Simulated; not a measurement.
# V4P4, HSE06: a self-consistent calculation at fixed positions

Program: an electronic-structure code (development build), plane waves with its own PAW datasets. The cell is a known structure type with other elements put in, at an estimated volume. It was generated, and needn't be a real material.

## Input

Lengths are in Å, energies in eV and positions fractional. Keys for the starting density, mixing and convergence are left out.

```yaml
crystal:
  lattice:
    - [6.022375, 0.0, 0.0]
    - [0.0, 5.440414, 0.0]
    - [0.0, 0.0, 3.173406]
  atoms:
    - { symbol: V, position: [0.16, 0.0, 0.25] }
    - { symbol: V, position: [0.84, 0.0, 0.75] }
    - { symbol: V, position: [0.66, 0.5, 0.75] }
    - { symbol: V, position: [0.34, 0.5, 0.25] }
    - { symbol: P, position: [0.63, 0.2, 0.25] }
    - { symbol: P, position: [0.37, 0.8, 0.75] }
    - { symbol: P, position: [0.13, 0.3, 0.75] }
    - { symbol: P, position: [0.87, 0.7, 0.25] }
kpoints:
  mp_grid: { grid: [2, 2, 4], shift: [0, 0, 0] }
magnetization:
  spin_polarized: false
scf:
  occupations: { method: fermi_dirac }
hamiltonian:
  pseudopotentials: { kind: paw }
  xc: hse06
basis:
  ecutwfc: 420
```

## Result

The hybrid ran on the mesh above. Its free energy and density were then corrected to a 3×4×6 mesh, by adding the change that a PBE run showed between the two meshes.

- Free energy: -14673.2365 eV per cell, -1834.1546 eV per atom (its zero depends on the PAW datasets)
- Valence electrons: 72
- k-points at the start of the run: 12
- Spin: not polarised

Electrons near each atom are the smooth valence density's integral over a sphere (radii in Å: V 1.40, P 1.39). The spheres may overlap, only waves up to 11 Å⁻¹ are summed, and the values aren't ionic charges.

| Atom | Electrons |
|---|---|
| V 1 | 12.99 |
| V 2 | 12.99 |
| V 3 | 12.99 |
| V 4 | 12.99 |
| P 5 | 5.13 |
| P 6 | 5.13 |
| P 7 | 5.13 |
| P 8 | 5.13 |

Long-wave Fourier components of the smooth valence density, as the integral over the cell of the density times exp(-iG·r), in electrons:

| h k l | d, Å | Re | Im |
|---|---|---|---|
| 1 1 0 | 4.037 | 19.1 | 0.00 |
| 1 -1 0 | 4.037 | 19.1 | 0.00 |
| 2 0 0 | 3.011 | -14.6 | 0.00 |
| 1 0 1 | 2.808 | -22.2 | 0.00 |
| 1 0 -1 | 2.808 | 22.2 | 0.00 |
| 0 2 0 | 2.720 | 26.2 | 0.00 |
| 2 1 0 | 2.635 | -4.83 | 0.00 |
| 2 -1 0 | 2.635 | 4.83 | 0.00 |
| 1 1 1 | 2.495 | 2.78 | 0.00 |
| 1 1 -1 | 2.495 | -2.78 | 0.00 |
| 1 -1 1 | 2.495 | -2.78 | 0.00 |
| 1 -1 -1 | 2.495 | 2.78 | 0.00 |
| 1 2 0 | 2.479 | 1.76 | 0.00 |
| 1 -2 0 | 2.479 | -1.76 | 0.00 |

This state isn't known to be the ground state.
